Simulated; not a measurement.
# CdSnNa2S4, PBE: a self-consistent calculation at fixed positions

Program: an electronic-structure code (development build), plane waves with its own PAW datasets. The cell is strained, with displaced atoms. It was generated, and needn't be a real material.

## Input

Lengths are in Å, energies in eV and positions fractional. Keys for the starting density, mixing and convergence are left out.

```yaml
crystal:
  lattice:
    - [4.513043, 4.611376, -0.008259]
    - [4.500274, -4.598796, 0.041956]
    - [4.496578, 0.031222, -4.511329]
  atoms:
    - { symbol: Cd, position: [0.011456, 0.997378, 0.498545] }
    - { symbol: Sn, position: [0.259706, 0.746333, 0.991911] }
    - { symbol: Na, position: [0.795863, 0.209919, 0.999517] }
    - { symbol: Na, position: [0.535586, 0.459119, 0.500035] }
    - { symbol: S, position: [0.61139, 0.848097, 0.969461] }
    - { symbol: S, position: [0.143431, 0.382068, 0.026125] }
    - { symbol: S, position: [0.338977, 0.083826, 0.565596] }
    - { symbol: S, position: [0.918941, 0.667995, 0.440694] }
kpoints:
  mp_grid: { grid: [4, 4, 4], shift: [0.0, 0.0, 0.0] }
magnetization:
  spin_polarized: false
scf:
  occupations: { method: fermi_dirac }
  lower_state_search: "off"
hamiltonian:
  pseudopotentials: { kind: paw }
  xc: pbe
basis:
  ecutwfc: 420
```

## Result

- Free energy: -20865.2030 eV per cell, -2608.1504 eV per atom (its zero depends on the PAW datasets)
- Energy extrapolated to zero smearing: -20865.2030 eV per cell
- Valence electrons: 76
- k-points at the start of the run: 36
- Spin: not polarised

Electrons near each atom are the smooth valence density's integral over a sphere (radii in Å: Cd 1.40, Sn 1.40, Na 1.40, S 1.32). The spheres may overlap, only waves up to 11 Å⁻¹ are summed, and the values aren't ionic charges.

| Atom | Electrons |
|---|---|
| Cd 1 | 18.92 |
| Sn 2 | 12.67 |
| Na 3 | 8.27 |
| Na 4 | 8.43 |
| S 5 | 5.50 |
| S 6 | 5.47 |
| S 7 | 5.50 |
| S 8 | 5.45 |

Long-wave Fourier components of the smooth valence density, as the integral over the cell of the density times exp(-iG·r), in electrons:

| h k l | d, Å | Re | Im |
|---|---|---|---|
| 0 1 0 | 5.274 | 12.3 | 4.31 |
| 1 0 1 | 5.263 | -8.33 | -7.18 |
| 1 0 0 | 5.246 | 11.9 | -5.51 |
| 0 1 1 | 5.215 | -9.51 | 7.65 |
| 1 -1 0 | 4.605 | 6.58 | -0.20 |
| 0 0 1 | 4.528 | -5.47 | 0.68 |
| 1 1 1 | 4.507 | -5.40 | -0.53 |
| 1 -1 1 | 3.246 | -34.0 | 19.7 |
| 2 0 1 | 3.225 | -34.9 | -2.42 |
| 0 2 1 | 3.216 | -35.0 | 3.38 |
| 1 -1 -1 | 3.211 | -33.8 | 20.6 |
| 1 1 0 | 3.204 | 25.1 | -1.25 |
| 1 1 2 | 3.185 | 25.3 | 0.06 |
| 2 -1 1 | 2.776 | -11.4 | -0.63 |

This state isn't known to be the ground state.
